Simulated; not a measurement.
# Sm2Pt6, PBE: a self-consistent calculation at fixed positions

Program: an electronic-structure code (development build), plane waves with its own PAW datasets. The cell matches entry 2310230 of the Crystallography Open Database, at 0.974 times its volume per atom.

## Input

Lengths are in Å, energies in eV and positions fractional. Keys for the starting density, mixing and convergence are left out.

```yaml
crystal:
  lattice:
    - [4.02792162, 0.0, 0.0]
    - [0.0, 4.02792162, 0.0]
    - [0.0, 0.0, 8.05584324]
  atoms:
    - { symbol: Sm, position: [0.0, 0.0, 0.0], spin: 5.0 }
    - { symbol: Sm, position: [0.0, 0.0, 0.5], spin: 5.0 }
    - { symbol: Pt, position: [0.0, 0.5, 0.25] }
    - { symbol: Pt, position: [0.0, 0.5, 0.75] }
    - { symbol: Pt, position: [0.5, 0.0, 0.25] }
    - { symbol: Pt, position: [0.5, 0.0, 0.75] }
    - { symbol: Pt, position: [0.5, 0.5, 0.0] }
    - { symbol: Pt, position: [0.5, 0.5, 0.5] }
kpoints:
  mp_grid: { grid: [5, 5, 3], shift: [0.5, 0.5, 0.0] }
magnetization:
  spin_polarized: true
scf:
  occupations: { method: fermi_dirac }
hamiltonian:
  pseudopotentials: { kind: paw }
  xc: pbe
basis:
  ecutwfc: 420
```

## Result

- Free energy: -91632.0687 eV per cell, -11454.0086 eV per atom (its zero depends on the PAW datasets)
- Energy extrapolated to zero smearing: -91631.7912 eV per cell
- Valence electrons: 140
- k-points at the start of the run: 38 (the crystal's symmetry wasn't imposed)
- Spin: collinear
- Total spin moment of the cell: about 9.9 μB

Electrons near each atom are the smooth valence density's integral over a sphere (radii in Å: Sm 1.40, Pt 1.40). The spheres may overlap, only waves up to 11 Å⁻¹ are summed, and the values aren't ionic charges. The spin moments are the program's own, from other spheres that don't overlap.

| Atom | Electrons | Spin moment, μB |
|---|---|---|
| Sm 1 | 14.14 | 5.13 |
| Sm 2 | 14.14 | 5.12 |
| Pt 3 | 17.13 | -0.10 |
| Pt 4 | 17.13 | -0.10 |
| Pt 5 | 17.13 | -0.10 |
| Pt 6 | 17.13 | -0.10 |
| Pt 7 | 17.13 | -0.10 |
| Pt 8 | 17.13 | -0.10 |

Long-wave Fourier components of the smooth valence density, as its integral over the cell times exp(-iG·r), in electrons:

| h k l | d, Å | Re | Im |
|---|---|---|---|
| 0 0 2 | 4.028 | -4.78 | 0.00 |
| 0 1 0 | 4.028 | -4.77 | 0.00 |
| 1 0 0 | 4.028 | -4.78 | 0.00 |
| 0 1 2 | 2.848 | -4.19 | 0.00 |
| 0 1 -2 | 2.848 | -4.19 | 0.00 |
| 1 0 2 | 2.848 | -4.19 | 0.00 |
| 1 0 -2 | 2.848 | -4.19 | 0.00 |
| 1 1 0 | 2.848 | -4.19 | 0.00 |
| 1 -1 0 | 2.848 | -4.19 | 0.00 |
| 1 1 2 | 2.325 | 61.2 | 0.00 |
| 1 1 -2 | 2.325 | 61.2 | 0.00 |
| 1 -1 2 | 2.325 | 61.2 | 0.00 |
| 1 -1 -2 | 2.325 | 61.2 | 0.00 |
| 0 0 4 | 2.014 | 48.9 | 0.00 |

This state isn't known to be the ground state. An open f shell has many self-consistent states, and a run often ends in a higher one.
